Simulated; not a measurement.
# YRbS2, RPBE: a self-consistent calculation at fixed positions

Program: an electronic-structure code (development build), plane waves with its own PAW datasets. The cell matches entry 2105804 of the Crystallography Open Database, at 1.050 times its volume per atom.

## Input

Lengths are in Å, energies in eV and positions fractional. Keys for the starting density, mixing and convergence are left out.

```yaml
crystal:
  lattice:
    - [4.110039, 0.0, 0.0]
    - [-2.055019, 3.559405, 0.0]
    - [-2.055019, 1.186468, 7.732389]
  atoms:
    - { symbol: "Y", position: [0.5, 0.5, 0.5] }
    - { symbol: Rb, position: [0.0, 0.0, 0.0] }
    - { symbol: S, position: [0.2309, 0.7691, 0.6927] }
    - { symbol: S, position: [0.7691, 0.2309, 0.3073] }
kpoints:
  mp_grid: { grid: [5, 5, 3], shift: [0.0, 0.0, 0.5] }
magnetization:
  spin_polarized: false
scf:
  occupations: { method: gaussian, width: 0.1968 }
  lower_state_search: "off"
hamiltonian:
  pseudopotentials: { kind: paw }
  xc: rpbe
basis:
  ecutwfc: 420
```

## Result

- Free energy: -8948.0757 eV per cell, -2237.0189 eV per atom (its zero depends on the PAW datasets)
- Energy extrapolated to zero smearing: -8948.0757 eV per cell
- Valence electrons: 32
- k-points at the start of the run: 24
- Spin: not polarised

Electrons near each atom are the smooth valence density's integral over a sphere (radii in Å: Y 1.40, Rb 1.40, S 1.32). The spheres may overlap, only waves up to 11 Å⁻¹ are summed, and the values aren't ionic charges.

| Atom | Electrons |
|---|---|
| Y 1 | 8.75 |
| Rb 2 | 7.48 |
| S 3 | 5.39 |
| S 4 | 5.39 |

Long-wave Fourier components of the smooth valence density, as its integral over the cell times exp(-iG·r), in electrons:

| h k l | d, Å | Re | Im |
|---|---|---|---|
| 0 0 1 | 7.732 | -5.60 | 0.00 |
| 0 0 2 | 3.866 | 6.26 | 0.00 |
| 1 0 0 | 3.518 | -0.23 | 0.00 |
| 1 -1 -1 | 3.518 | -0.23 | 0.00 |
| 0 1 0 | 3.518 | -0.23 | 0.00 |
| 1 0 -1 | 3.403 | 4.37 | 0.00 |
| 0 1 1 | 3.403 | 4.37 | 0.00 |
| 1 -1 0 | 3.403 | 4.37 | 0.00 |
| 1 0 1 | 3.034 | 14.4 | 0.00 |
| 1 -1 -2 | 3.034 | 14.4 | 0.00 |
| 0 1 -1 | 3.034 | 14.4 | 0.00 |
| 0 1 2 | 2.824 | 1.69 | 0.00 |
| 1 0 -2 | 2.824 | 1.69 | 0.00 |
| 1 -1 1 | 2.824 | 1.69 | 0.00 |

This state isn't known to be the ground state.
